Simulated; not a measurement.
# Se2Zn14, a composed functional: a self-consistent calculation at fixed positions

Program: an electronic-structure code (development build), plane waves with its own PAW datasets. The cell is a known structure type with other elements put in, then strained and with its atoms displaced. It was generated, and needn't be a real material.

## Input

Lengths are in Å, energies in eV and positions fractional. Keys for the starting density, mixing and convergence are left out.

```yaml
crystal:
  lattice:
    - [3.139178, 0.0011, 0.062591]
    - [1.567784, -5.140721, 0.050555]
    - [-0.3307, 0.062024, -16.721218]
  atoms:
    - { symbol: Se, position: [0.108626, 0.73346, 0.755689] }
    - { symbol: Se, position: [0.820466, 0.276872, 0.2614] }
    - { symbol: Zn, position: [0.43702, 0.116347, 0.746065] }
    - { symbol: Zn, position: [0.519007, 0.887783, 0.243273] }
    - { symbol: Zn, position: [0.227564, 0.517619, 0.35903] }
    - { symbol: Zn, position: [0.79038, 0.529845, 0.865535] }
    - { symbol: Zn, position: [0.748603, 0.467721, 0.654003] }
    - { symbol: Zn, position: [0.286657, 0.546505, 0.143782] }
    - { symbol: Zn, position: [0.03946, 0.934918, 0.886567] }
    - { symbol: Zn, position: [0.999436, 0.044353, 0.384171] }
    - { symbol: Zn, position: [0.987713, 0.031476, 0.111494] }
    - { symbol: Zn, position: [0.164325, 0.960956, 0.614836] }
    - { symbol: Zn, position: [0.314818, 0.278966, 0.985073] }
    - { symbol: Zn, position: [0.621813, 0.721559, 0.488666] }
    - { symbol: Zn, position: [0.635861, 0.770553, 0.007204] }
    - { symbol: Zn, position: [0.411366, 0.31717, 0.523347] }
kpoints:
  mp_grid: { grid: [6, 4, 1], shift: [0.0, 0.0, 0.0] }
magnetization:
  spin_polarized: false
scf:
  occupations: { method: fermi_dirac }
  lower_state_search: "off"
hamiltonian:
  pseudopotentials: { kind: paw }
  xc:
    exchange: { pbe: { weight: 1.0, kappa: 0.73, mu: 0.1449 } }
    correlation: { pbe: { weight: 1.0, beta: 0.0467 } }
basis:
  ecutwfc: 420
```

## Result

- Free energy: -56930.5530 eV per cell, -3558.1596 eV per atom (its zero depends on the PAW datasets)
- Energy extrapolated to zero smearing: -56930.4603 eV per cell
- Valence electrons: 200
- k-points at the start of the run: 14
- Spin: not polarised

Electrons near each atom are the smooth valence density's integral over a sphere (radii in Å: Se 1.40, Zn 1.40). The spheres may overlap, only waves up to 11 Å⁻¹ are summed, and the values aren't ionic charges.

| Atom | Electrons |
|---|---|
| Se 1 | 15.29 |
| Se 2 | 15.27 |
| Zn 3 | 11.31 |
| Zn 4 | 11.27 |
| Zn 5 | 11.19 |
| Zn 6 | 11.31 |
| Zn 7 | 11.22 |
| Zn 8 | 11.14 |
| Zn 9 | 11.34 |
| Zn 10 | 11.23 |
| Zn 11 | 11.21 |
| Zn 12 | 11.19 |
| Zn 13 | 11.12 |
| Zn 14 | 11.16 |
| Zn 15 | 11.22 |
| Zn 16 | 11.16 |

Long-wave Fourier components of the smooth valence density, as its integral over the cell times exp(-iG·r), in electrons:

| h k l | d, Å | Re | Im |
|---|---|---|---|
| 0 0 1 | 16.711 | 0.99 | 1.69 |
| 0 0 2 | 8.355 | -12.0 | 1.93 |
| 0 0 3 | 5.570 | 4.00 | 2.58 |
| 0 1 0 | 5.141 | 4.41 | 6.52 |
| 0 1 -1 | 4.924 | 18.9 | 7.12 |
| 0 1 1 | 4.904 | -8.75 | 6.03 |
| 0 1 -2 | 4.393 | -0.52 | 3.70 |
| 0 1 2 | 4.364 | -6.32 | -1.57 |
| 0 0 4 | 4.178 | 8.68 | 0.46 |
| 0 1 -3 | 3.792 | -10.0 | -9.83 |
| 0 1 3 | 3.764 | 17.1 | -14.6 |
| 0 0 5 | 3.342 | -4.82 | 5.92 |
| 0 1 -4 | 3.254 | 7.00 | -0.88 |
| 0 1 4 | 3.230 | -0.55 | -4.10 |

This state isn't known to be the ground state.
